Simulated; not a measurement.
# Si2Er2Al, a composed functional: a self-consistent calculation at fixed positions

Program: an electronic-structure code (development build), plane waves with its own PAW datasets. The cell is strained, with displaced atoms. It was generated, and needn't be a real material.

## Input

Lengths are in Å, energies in eV and positions fractional. Keys for the starting density, mixing and convergence are left out.

```yaml
crystal:
  lattice:
    - [0.035076, 0.003671, 4.067461]
    - [4.338714, -2.902995, 2.068406]
    - [4.252804, 2.827183, -1.993821]
  atoms:
    - { symbol: Si, position: [0.791219, 0.721676, 0.250705] }
    - { symbol: Si, position: [0.199316, 0.274719, 0.721877] }
    - { symbol: Er, position: [0.485086, 0.720398, 0.719702] }
    - { symbol: Er, position: [0.476339, 0.276397, 0.292863] }
    - { symbol: Al, position: [0.020745, 0.987693, 0.996725] }
kpoints:
  mp_grid: { grid: [5, 4, 4], shift: [0.0, 0.5, 0.5] }
magnetization:
  spin_polarized: false
scf:
  occupations: { method: fermi_dirac }
  lower_state_search: "off"
hamiltonian:
  pseudopotentials: { kind: paw }
  xc: { exchange: pbe, correlation: pbe }
basis:
  ecutwfc: 420
```

## Result

- Free energy: -25983.7983 eV per cell, -5196.7597 eV per atom (its zero depends on the PAW datasets)
- Energy extrapolated to zero smearing: -25983.2486 eV per cell
- Valence electrons: 55
- k-points at the start of the run: 40
- Spin: not polarised

Electrons near each atom are the smooth valence density's integral over a sphere (radii in Å: Si 1.40, Er 1.40, Al 1.40). The spheres may overlap, only waves up to 11 Å⁻¹ are summed, and the values aren't ionic charges.

| Atom | Electrons |
|---|---|
| Si 1 | 3.47 |
| Si 2 | 3.42 |
| Er 3 | 20.08 |
| Er 4 | 20.06 |
| Al 5 | 2.26 |

Long-wave Fourier components of the smooth valence density, as its integral over the cell times exp(-iG·r), in electrons:

| h k l | d, Å | Re | Im |
|---|---|---|---|
| 0 1 0 | 4.808 | -5.56 | 0.06 |
| 0 0 1 | 4.730 | -7.07 | 0.33 |
| 0 1 1 | 4.295 | -26.5 | 1.54 |
| 1 1 0 | 3.701 | 2.25 | 0.43 |
| 1 0 -1 | 3.651 | 5.74 | 1.38 |
| 1 0 0 | 3.320 | -29.1 | -3.84 |
| 1 1 -1 | 3.314 | -29.7 | -5.32 |
| 0 1 -1 | 2.867 | 26.6 | 1.58 |
| 1 2 0 | 2.655 | 25.4 | 3.54 |
| 1 1 1 | 2.632 | 25.0 | 2.26 |
| 1 -1 -1 | 2.622 | 24.4 | 3.50 |
| 1 0 -2 | 2.593 | 22.7 | 4.56 |
| 0 2 1 | 2.580 | 14.2 | -0.26 |
| 0 1 2 | 2.544 | 15.4 | -1.02 |

This state isn't known to be the ground state.
